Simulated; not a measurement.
# Fe2Cl2O2, PBE +U: a self-consistent calculation at fixed positions

Program: an electronic-structure code (development build), plane waves with its own PAW datasets. The cell matches entry 1010645 of the Crystallography Open Database, at 1.006 times its volume per atom.

## Input

Lengths are in Å, energies in eV and positions fractional. Keys for the starting density, mixing and convergence are left out.

```yaml
crystal:
  lattice:
    - [3.7573338, 0.0, 0.0]
    - [0.0, 7.66496095, 0.0]
    - [0.0, 0.0, 3.30645374]
  atoms:
    - { symbol: Fe, position: [0.0, 0.097, 0.5] }
    - { symbol: Fe, position: [0.5, 0.903, 0.0] }
    - { symbol: Cl, position: [0.0, 0.305, 0.0] }
    - { symbol: Cl, position: [0.5, 0.695, 0.5] }
    - { symbol: O, position: [0.0, 0.917, 0.0] }
    - { symbol: O, position: [0.5, 0.083, 0.5] }
kpoints:
  mp_grid: { grid: [5, 3, 5], shift: [0.0, 0.0, 0.5] }
magnetization:
  spin_polarized: true
scf:
  occupations: { method: methfessel_paxton, width: 0.1844 }
hamiltonian:
  pseudopotentials: { kind: paw }
  xc: pbe
  hubbard:
    projectors: all-electron-ortho-atomic
    sites: [{ species: Fe, l: d, u_eff: 3.02 }]
basis:
  ecutwfc: 420
```

## Result

- Free energy: -12252.1389 eV per cell, -2042.0232 eV per atom (its zero depends on the PAW datasets)
- Energy extrapolated to zero smearing: -12252.1403 eV per cell
- Valence electrons: 58
- k-points at the start of the run: 38 (the crystal's symmetry wasn't imposed)
- Spin: collinear
- Total spin moment of the cell: about 0.0 μB

Electrons near each atom are the smooth valence density's integral over a sphere (radii in Å: Fe 1.40, Cl 1.28, O 0.95). The spheres may overlap, only waves up to 11 Å⁻¹ are summed, and the values aren't ionic charges. The spin moments are the program's own, from other spheres that don't overlap.

| Atom | Electrons | Spin moment, μB |
|---|---|---|
| Fe 1 | 15.98 | -3.69 |
| Fe 2 | 15.98 | 3.70 |
| Cl 3 | 6.29 | -0.22 |
| Cl 4 | 6.29 | 0.22 |
| O 5 | 5.76 | 0.06 |
| O 6 | 5.76 | -0.06 |

Long-wave Fourier components of the smooth valence density, as its integral over the cell times exp(-iG·r), in electrons:

| h k l | d, Å | Re | Im |
|---|---|---|---|
| 0 1 0 | 7.665 | 30.0 | 0.00 |
| 0 2 0 | 3.833 | 6.53 | 0.00 |
| 1 1 0 | 3.374 | 0.00 | -16.4 |
| 1 -1 0 | 3.374 | 0.00 | 16.4 |
| 0 1 1 | 3.036 | 0.00 | 10.6 |
| 0 1 -1 | 3.036 | 0.00 | 10.6 |
| 1 2 0 | 2.683 | 0.00 | -8.93 |
| 1 -2 0 | 2.683 | 0.00 | 8.93 |
| 0 3 0 | 2.555 | -0.59 | 0.00 |
| 0 2 1 | 2.503 | 0.00 | 28.8 |
| 0 2 -1 | 2.503 | 0.00 | 28.8 |
| 1 0 1 | 2.482 | -7.03 | 0.00 |
| 1 0 -1 | 2.482 | -7.03 | 0.00 |
| 1 1 1 | 2.361 | -10.8 | 0.00 |

This state isn't known to be the ground state.
